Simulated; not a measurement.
# Ge2Gd2Ti2, PBE: a self-consistent calculation at fixed positions

Program: an electronic-structure code (development build), plane waves with its own PAW datasets. The cell is strained, with displaced atoms. It was generated, and needn't be a real material.

## Input

Lengths are in Å, energies in eV and positions fractional. Keys for the starting density, mixing and convergence are left out.

```yaml
crystal:
  lattice:
    - [-0.047622, 3.981073, 0.078881]
    - [4.241544, -0.047622, 0.040748]
    - [2.019808, 1.817374, -7.860204]
  atoms:
    - { symbol: Ge, position: [0.127511, 0.157499, 0.7458] }
    - { symbol: Ge, position: [0.888508, 0.879358, 0.241556] }
    - { symbol: Gd, position: [0.317309, 0.323914, 0.351475] }
    - { symbol: Gd, position: [0.665153, 0.674213, 0.654801] }
    - { symbol: Ti, position: [0.514739, 0.997535, 0.002939] }
    - { symbol: Ti, position: [0.994279, 0.501242, 0.003137] }
kpoints:
  mp_grid: { grid: [5, 5, 3], shift: [0.5, 0.0, 0.5] }
magnetization:
  spin_polarized: true
scf:
  occupations: { method: cold, width: 0.2512 }
hamiltonian:
  pseudopotentials: { kind: paw }
  xc: pbe
basis:
  ecutwfc: 420
```

## Result

- Free energy: -32257.6022 eV per cell, -5376.2670 eV per atom (its zero depends on the PAW datasets)
- Energy extrapolated to zero smearing: -32257.6122 eV per cell
- Valence electrons: 88
- k-points at the start of the run: 38
- Spin: collinear
- Total spin moment of the cell: about 17.5 μB

Electrons near each atom are the smooth valence density's integral over a sphere (radii in Å: Ge 1.40, Gd 1.40, Ti 1.40). The spheres may overlap, only waves up to 11 Å⁻¹ are summed, and the values aren't ionic charges. The spin moments are the program's own, from other spheres that don't overlap.

| Atom | Electrons | Spin moment, μB |
|---|---|---|
| Ge 1 | 13.09 | -0.07 |
| Ge 2 | 13.12 | -0.06 |
| Gd 3 | 15.72 | 7.17 |
| Gd 4 | 15.73 | 7.15 |
| Ti 5 | 10.76 | 0.74 |
| Ti 6 | 10.74 | 0.89 |

Long-wave Fourier components of the smooth valence density, as its integral over the cell times exp(-iG·r), in electrons:

| h k l | d, Å | Re | Im |
|---|---|---|---|
| 0 0 1 | 7.914 | 3.50 | -0.03 |
| 0 1 0 | 4.116 | 2.60 | -1.55 |
| 0 1 1 | 4.075 | 5.40 | -0.95 |
| 0 0 2 | 3.957 | -13.1 | -2.14 |
| 1 0 0 | 3.894 | 4.57 | -0.33 |
| 1 0 1 | 3.823 | 3.78 | 0.54 |
| 0 1 -1 | 3.338 | 6.83 | 3.19 |
| 0 1 2 | 3.273 | 9.35 | -0.08 |
| 1 0 -1 | 3.238 | 8.17 | 3.90 |
| 1 0 2 | 3.119 | 7.09 | 0.89 |
| 1 -1 0 | 2.936 | 25.2 | 2.72 |
| 1 1 1 | 2.867 | 24.7 | -0.95 |
| 1 -1 -1 | 2.766 | -22.0 | -0.50 |
| 1 -1 1 | 2.740 | -26.5 | 0.15 |

This state isn't known to be the ground state.
